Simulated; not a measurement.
# Ga6Hf4, PBE: a self-consistent calculation at fixed positions

Program: an electronic-structure code (development build), plane waves with its own PAW datasets. The cell is a crystal's, with a point defect. It was generated, and needn't be a real material.

## Input

Lengths are in Å, energies in eV and positions fractional. Keys for the starting density, mixing and convergence are left out.

```yaml
crystal:
  lattice:
    - [-4.530372, -0.001046, 2.580545]
    - [4.697883, -0.013748, 2.868364]
    - [0.074549, 7.056924, 2.706031]
  atoms:
    - { symbol: Ga, position: [0.663124, 0.601758, 0.018427] }
    - { symbol: Ga, position: [0.360884, 0.847514, 0.530783] }
    - { symbol: Hf, position: [0.739109, 0.118076, 0.094275] }
    - { symbol: Hf, position: [0.200802, 0.83235, 0.875497] }
    - { symbol: Hf, position: [0.862792, 0.993274, 0.601648] }
    - { symbol: Ga, position: [0.632049, 0.47832, 0.387597] }
    - { symbol: Ga, position: [0.173447, 0.566128, 0.290546] }
    - { symbol: Hf, position: [0.769632, 0.41448, 0.758841] }
    - { symbol: Ga, position: [0.335042, 0.480073, 0.694781] }
    - { symbol: Ga, position: [0.185664, 0.075983, 0.291327] }
kpoints:
  mp_grid: { grid: [4, 4, 3], shift: [0.0, 0.0, 0.0] }
magnetization:
  spin_polarized: false
scf:
  occupations: { method: fermi_dirac, width: 0.1257 }
  lower_state_search: "off"
hamiltonian:
  pseudopotentials: { kind: paw }
  xc: pbe
basis:
  ecutwfc: 420
```

## Result

- Free energy: -85580.9656 eV per cell, -8558.0966 eV per atom (its zero depends on the PAW datasets)
- Energy extrapolated to zero smearing: -85580.8173 eV per cell
- Valence electrons: 182
- k-points at the start of the run: 26
- Spin: not polarised

Electrons near each atom are the smooth valence density's integral over a sphere (radii in Å: Ga 1.40, Hf 1.40). The spheres may overlap, only waves up to 11 Å⁻¹ are summed, and the values aren't ionic charges.

| Atom | Electrons |
|---|---|
| Ga 1 | 12.48 |
| Ga 2 | 12.80 |
| Hf 3 | 23.94 |
| Hf 4 | 24.21 |
| Hf 5 | 24.22 |
| Ga 6 | 12.07 |
| Ga 7 | 12.12 |
| Hf 8 | 24.51 |
| Ga 9 | 12.75 |
| Ga 10 | 12.33 |

Long-wave Fourier components of the smooth valence density, as its integral over the cell times exp(-iG·r), in electrons:

| h k l | d, Å | Re | Im |
|---|---|---|---|
| 0 0 1 | 7.064 | -0.28 | 22.9 |
| 1 -1 0 | 4.607 | -16.7 | -6.00 |
| 0 1 0 | 4.568 | 5.03 | 6.10 |
| 0 1 1 | 4.552 | -12.6 | -8.37 |
| 1 0 0 | 4.346 | 5.32 | 18.2 |
| 1 0 1 | 4.338 | -8.16 | 16.9 |
| 1 -1 1 | 3.864 | -9.10 | -19.2 |
| 1 -1 -1 | 3.855 | -31.8 | -6.19 |
| 0 0 2 | 3.532 | -10.7 | -7.60 |
| 0 1 -1 | 3.378 | 9.90 | 6.15 |
| 0 1 2 | 3.358 | 9.51 | -7.69 |
| 1 0 -1 | 3.282 | 5.09 | 4.58 |
| 1 0 2 | 3.272 | 26.9 | 16.2 |
| 1 -1 2 | 2.807 | 52.4 | 2.63 |

This state isn't known to be the ground state.
